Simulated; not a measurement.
# MoO3Sr, PBE +U with spin-orbit coupling: a self-consistent calculation at fixed positions

Program: an electronic-structure code (development build), plane waves with its own PAW datasets. The cell is a known structure type with other elements put in, at an estimated volume, with no exact symmetry. It was generated, and needn't be a real material.

## Input

Lengths are in Å, energies in eV and positions fractional. Keys for the starting density, mixing and convergence are left out.

```yaml
crystal:
  lattice:
    - [4.04906264, 0.0, 0.0]
    - [0.0, 4.04906264, 0.0]
    - [0.0, 0.0, 4.04906264]
  atoms:
    - { symbol: Mo, position: [0.999620446, 0.009878392, 0.009909766] }
    - { symbol: O, position: [0.508985222, 0.023756437, 0.005501114] }
    - { symbol: O, position: [0.998065924, 0.5070995, 0.002543169] }
    - { symbol: O, position: [0.011884134, 0.989087198, 0.489098389] }
    - { symbol: Sr, position: [0.516791795, 0.509157525, 0.509218585] }
kpoints:
  mp_grid: { grid: [5, 5, 5], shift: [0.0, 0.0, 0.0] }
magnetization:
  noncollinear: true
  spin_orbit: true
scf:
  occupations: { method: gaussian, width: 0.0159 }
hamiltonian:
  pseudopotentials: { kind: paw_fr }
  xc: pbe
  hubbard:
    projectors: all-electron-ortho-atomic
    sites: [{ species: Mo, l: d, u_eff: 2.11 }]
basis:
  ecutwfc: 420
```

## Result

- Free energy: -10206.2488 eV per cell, -2041.2498 eV per atom (its zero depends on the PAW datasets)
- Energy extrapolated to zero smearing: -10206.2486 eV per cell
- Valence electrons: 42
- k-points at the start of the run: 63
- Spin: spinor wavefunctions, with every site's spin moment under 0.01 μB

Electrons near each atom are the smooth valence density's integral over a sphere (radii in Å: Mo 1.40, O 0.95, Sr 1.40). The spheres may overlap, only waves up to 11 Å⁻¹ are summed, and the values aren't ionic charges.

| Atom | Electrons |
|---|---|
| Mo 1 | 13.18 |
| O 2 | 5.72 |
| O 3 | 5.72 |
| O 4 | 5.72 |
| Sr 5 | 8.00 |

Eigenvalues of the Hubbard occupation matrices (spin and orbital together):

- Mo 1 4d: 0.33 0.33 0.33 0.33 0.47 0.47 0.57 0.57 0.57 0.57

Long-wave Fourier components of the smooth valence density, as the integral over the cell of the density times exp(-iG·r), in electrons:

| h k l | d, Å | Re | Im |
|---|---|---|---|
| 0 0 1 | 4.049 | 8.71 | -0.86 |
| 0 1 0 | 4.049 | 8.62 | -0.43 |
| 1 0 0 | 4.049 | 8.72 | 0.65 |
| 0 1 1 | 2.863 | 7.12 | -2.54 |
| 0 1 -1 | 2.863 | 7.21 | -0.37 |
| 1 0 1 | 2.863 | 7.18 | -0.74 |
| 1 0 -1 | 2.863 | 7.26 | 1.11 |
| 1 1 0 | 2.863 | 7.25 | -0.13 |
| 1 -1 0 | 2.863 | 7.20 | -1.02 |
| 1 1 1 | 2.338 | -8.41 | 0.83 |
| 1 1 -1 | 2.338 | -8.47 | 1.32 |
| 1 -1 1 | 2.338 | -8.52 | 0.26 |
| 1 -1 -1 | 2.338 | -8.48 | 0.74 |
| 0 0 2 | 2.025 | 15.9 | -0.71 |

This state isn't known to be the ground state.
